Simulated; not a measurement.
# VTbO3, PBE0: a self-consistent calculation at fixed positions

Program: an electronic-structure code (development build), plane waves with its own PAW datasets. The cell is a known structure type with other elements put in, at an estimated volume. It was generated, and needn't be a real material.

## Input

Lengths are in Å, energies in eV and positions fractional. Keys for the starting density, mixing and convergence are left out.

```yaml
crystal:
  lattice:
    - [3.795997, 0.0, 0.0]
    - [0.0, 3.795997, 0.0]
    - [0.0, 0.0, 3.795997]
  atoms:
    - { symbol: V, position: [0.5, 0.5, 0.5] }
    - { symbol: Tb, position: [0.0, 0.0, 0.0] }
    - { symbol: O, position: [0.5, 0.5, 0.0] }
    - { symbol: O, position: [0.0, 0.5, 0.5] }
    - { symbol: O, position: [0.5, 0.0, 0.5] }
kpoints:
  mp_grid: { grid: [3, 3, 3], shift: [0, 0, 0] }
magnetization:
  spin_polarized: false
scf:
  occupations: { method: fermi_dirac }
hamiltonian:
  pseudopotentials: { kind: paw }
  xc: pbe0
basis:
  ecutwfc: 420
```

## Result

The hybrid ran on the mesh above. Its free energy and density were then corrected to a 5×5×5 mesh, by adding the change that a PBE run showed between the two meshes.

- Free energy: -14555.8850 eV per cell, -2911.1770 eV per atom (its zero depends on the PAW datasets)
- Valence electrons: 50
- Spin: not polarised

Electrons near each atom are the smooth valence density's integral over a sphere (radii in Å: V 1.40, Tb 1.40, O 0.95). The spheres may overlap, only waves up to 11 Å⁻¹ are summed, and the values aren't ionic charges.

| Atom | Electrons |
|---|---|
| V 1 | 13.88 |
| Tb 2 | 16.59 |
| O 3 | 5.82 |
| O 4 | 5.82 |
| O 5 | 5.82 |

Long-wave Fourier components of the smooth valence density, as the integral over the cell of the density times exp(-iG·r), in electrons:

| h k l | d, Å | Re | Im |
|---|---|---|---|
| 0 0 1 | 3.796 | -1.12 | 0.00 |
| 0 1 0 | 3.796 | -1.16 | 0.00 |
| 1 0 0 | 3.796 | -1.23 | 0.00 |
| 0 1 1 | 2.684 | 13.9 | 0.00 |
| 0 1 -1 | 2.684 | 13.9 | 0.00 |
| 1 0 1 | 2.684 | 13.9 | 0.00 |
| 1 0 -1 | 2.684 | 14.0 | 0.00 |
| 1 1 0 | 2.684 | 13.9 | 0.00 |
| 1 -1 0 | 2.684 | 14.1 | 0.00 |
| 1 1 1 | 2.192 | 12.7 | 0.00 |
| 1 1 -1 | 2.192 | 12.7 | 0.00 |
| 1 -1 1 | 2.192 | 12.6 | 0.00 |
| 1 -1 -1 | 2.192 | 12.6 | 0.00 |
| 0 0 2 | 1.898 | 20.7 | 0.00 |

A later search on this cell and these settings reached a state 61 meV per atom lower, so the state above isn't the ground state. Spin polarisation was switched off, and a magnetic state may lie much lower.
